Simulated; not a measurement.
# O2, PBE: a self-consistent calculation at fixed positions

Program: an electronic-structure code (development build), plane waves with its own PAW datasets. The system is an isolated atom, molecule or cluster in a periodic box.

## Input

Lengths are in Å, energies in eV and positions fractional. Keys for the starting density, mixing and convergence are left out.

```yaml
crystal:
  lattice:
    - [8.318654, 0.0, 0.0]
    - [0.0, 5.302837, 0.0]
    - [0.0, 0.0, 7.494873]
  atoms:
    - { symbol: O, position: [0.256981, 0.71516, 0.109361] }
    - { symbol: O, position: [0.087458, 0.721492, 0.188635] }
kpoints:
  mp_grid: { grid: [1, 1, 1], shift: [0.0, 0.0, 0.0] }
magnetization:
  spin_polarized: false
scf:
  occupations: { method: fermi_dirac }
  lower_state_search: "off"
hamiltonian:
  pseudopotentials: { kind: paw }
  xc: pbe
basis:
  ecutwfc: 420
```

## Result

- Free energy: -1127.2811 eV per cell, -563.6405 eV per atom (its zero depends on the PAW datasets)
- Energy extrapolated to zero smearing: -1127.1425 eV per cell
- Valence electrons: 12
- k-points at the start of the run: 1
- Spin: not polarised

Electrons near each atom are the smooth valence density's integral over a sphere (radii in Å: O 0.95). The spheres may overlap, only waves up to 11 Å⁻¹ are summed, and the values aren't ionic charges.

| Atom | Electrons |
|---|---|
| O 1 | 5.23 |
| O 2 | 5.23 |

Long-wave Fourier components of the smooth valence density, as its integral over the cell times exp(-iG·r), in electrons:

| h k l | d, Å | Re | Im |
|---|---|---|---|
| 1 0 0 | 8.319 | 4.62 | -8.69 |
| 0 0 1 | 7.495 | 6.48 | -8.79 |
| 1 0 1 | 5.568 | -4.46 | -9.28 |
| 1 0 -1 | 5.568 | 7.56 | -1.11 |
| 0 1 0 | 5.303 | -2.10 | 10.4 |
| 1 1 0 | 4.472 | 6.82 | 5.60 |
| 1 -1 0 | 4.472 | -8.26 | -2.46 |
| 0 1 1 | 4.329 | 6.48 | 7.14 |
| 0 1 -1 | 4.329 | -8.83 | 4.11 |
| 2 0 0 | 4.159 | -2.68 | -3.97 |
| 1 1 1 | 3.840 | 8.92 | -2.26 |
| 1 1 -1 | 3.840 | -0.37 | 6.91 |
| 1 -1 1 | 3.840 | -7.26 | 5.48 |
| 1 -1 -1 | 3.840 | -2.25 | -6.26 |

This state isn't known to be the ground state.
